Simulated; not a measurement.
# NaTi2S4, a composed functional: a self-consistent calculation at fixed positions

Program: an electronic-structure code (development build), plane waves with its own PAW datasets. The cell is a known structure type with other elements put in, at an estimated volume. It was generated, and needn't be a real material.

## Input

Lengths are in Å, energies in eV and positions fractional. Keys for the starting density, mixing and convergence are left out.

```yaml
crystal:
  lattice:
    - [0.0, 3.525725, 0.0]
    - [6.106675, 0.0, 0.0]
    - [-3.042638, 1.762863, -6.128207]
  atoms:
    - { symbol: Na, position: [0.0, 0.0, 0.0] }
    - { symbol: Ti, position: [0.25, 0.75, 0.5] }
    - { symbol: Ti, position: [0.75, 0.25, 0.5] }
    - { symbol: S, position: [0.375, 0.95833, 0.25] }
    - { symbol: S, position: [0.625, 0.04167, 0.75] }
    - { symbol: S, position: [0.875, 0.45833, 0.25] }
    - { symbol: S, position: [0.125, 0.54167, 0.75] }
kpoints:
  mp_grid: { grid: [5, 4, 3], shift: [0.5, 0.5, 0.5] }
magnetization:
  spin_polarized: false
scf:
  occupations: { method: gaussian, width: 0.2232 }
  lower_state_search: "off"
hamiltonian:
  pseudopotentials: { kind: paw }
  xc:
    exchange: { pbe: { weight: 1.0, kappa: 0.854, mu: 0.1992 } }
    correlation: lda
basis:
  ecutwfc: 420
```

## Result

- Free energy: -10199.5249 eV per cell, -1457.0750 eV per atom (its zero depends on the PAW datasets)
- Energy extrapolated to zero smearing: -10199.4694 eV per cell
- Valence electrons: 57
- k-points at the start of the run: 30
- Spin: not polarised

Electrons near each atom are the smooth valence density's integral over a sphere (radii in Å: Na 1.40, Ti 1.40, S 1.32). The spheres may overlap, only waves up to 11 Å⁻¹ are summed, and the values aren't ionic charges.

| Atom | Electrons |
|---|---|
| Na 1 | 8.70 |
| Ti 2 | 10.77 |
| Ti 3 | 10.77 |
| S 4 | 5.43 |
| S 5 | 5.43 |
| S 6 | 5.36 |
| S 7 | 5.36 |

Long-wave Fourier components of the smooth valence density, as its integral over the cell times exp(-iG·r), in electrons:

| h k l | d, Å | Re | Im |
|---|---|---|---|
| 0 0 1 | 6.128 | -12.4 | 0.00 |
| 0 1 0 | 5.470 | 7.92 | 0.00 |
| 0 1 -1 | 5.462 | 7.97 | 0.00 |
| 0 1 1 | 3.398 | 6.95 | 0.00 |
| 0 1 -2 | 3.393 | 6.88 | 0.00 |
| 1 0 1 | 3.388 | 6.96 | 0.00 |
| 1 0 0 | 3.388 | 6.96 | 0.00 |
| 0 0 2 | 3.064 | 10.2 | 0.00 |
| 1 1 0 | 3.053 | 15.9 | 0.00 |
| 1 -1 1 | 3.053 | 15.9 | 0.00 |
| 0 2 -1 | 3.053 | 15.9 | 0.00 |
| 0 2 0 | 2.735 | 0.86 | 0.00 |
| 1 1 1 | 2.734 | -14.8 | 0.00 |
| 1 -1 0 | 2.734 | -14.8 | 0.00 |

This state isn't known to be the ground state.
